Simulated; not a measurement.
# Tl4Si2, r2SCAN: a self-consistent calculation at fixed positions

Program: an electronic-structure code (development build), plane waves with its own PAW datasets. The cell is a known structure type with other elements put in, at an estimated volume. It was generated, and needn't be a real material.

## Input

Lengths are in Å, energies in eV and positions fractional. Keys for the starting density, mixing and convergence are left out.

```yaml
crystal:
  lattice:
    - [-3.462964, 3.462964, 2.958534]
    - [3.462964, -3.462964, 2.958534]
    - [3.462964, 3.462964, -2.958534]
  atoms:
    - { symbol: Tl, position: [0.6697, 0.1697, 0.8394] }
    - { symbol: Tl, position: [0.1697, 0.3303, 0.5] }
    - { symbol: Tl, position: [0.3303, 0.8303, 0.1606] }
    - { symbol: Tl, position: [0.8303, 0.6697, 0.5] }
    - { symbol: Si, position: [0.25, 0.25, 0.0] }
    - { symbol: Si, position: [0.75, 0.75, 0.0] }
kpoints:
  mp_grid: { grid: [4, 4, 4], shift: [0.5, 0.5, 0.5] }
magnetization:
  spin_polarized: false
scf:
  occupations: { method: cold, width: 0.0146 }
  lower_state_search: "off"
hamiltonian:
  pseudopotentials: { kind: paw }
  xc: r2scan
basis:
  ecutwfc: 500
```

## Result

- Free energy: -47109.5898 eV per cell, -7851.5983 eV per atom (its zero depends on the PAW datasets)
- Energy extrapolated to zero smearing: -47109.5896 eV per cell
- Valence electrons: 60
- k-points at the start of the run: 11
- Spin: not polarised

Electrons near each atom are the smooth valence density's integral over a sphere (radii in Å: Tl 1.40, Si 1.40). The spheres may overlap, only waves up to 11 Å⁻¹ are summed, and the values aren't ionic charges.

| Atom | Electrons |
|---|---|
| Tl 1 | 11.32 |
| Tl 2 | 11.32 |
| Tl 3 | 11.32 |
| Tl 4 | 11.32 |
| Si 5 | 3.06 |
| Si 6 | 3.06 |

Long-wave Fourier components of the smooth valence density, as its integral over the cell times exp(-iG·r), in electrons:

| h k l | d, Å | Re | Im |
|---|---|---|---|
| 0 0 1 | 4.897 | -4.40 | 0.00 |
| 1 -1 0 | 4.897 | -4.40 | 0.00 |
| 1 -1 1 | 3.463 | -13.9 | 0.00 |
| 1 -1 -1 | 3.463 | -13.9 | 0.00 |
| 1 1 -1 | 2.958 | 25.3 | 0.00 |
| 0 1 1 | 2.744 | 18.5 | 0.00 |
| 0 1 -2 | 2.744 | -18.5 | 0.00 |
| 1 0 1 | 2.744 | -18.5 | 0.00 |
| 1 0 -2 | 2.744 | 18.5 | 0.00 |
| 1 -2 0 | 2.744 | -18.5 | 0.00 |
| 1 -2 1 | 2.744 | 18.5 | 0.00 |
| 2 -1 0 | 2.744 | 18.5 | 0.00 |
| 2 -1 -1 | 2.744 | -18.5 | 0.00 |
| 0 2 -1 | 2.532 | -6.30 | 0.00 |

This state isn't known to be the ground state.
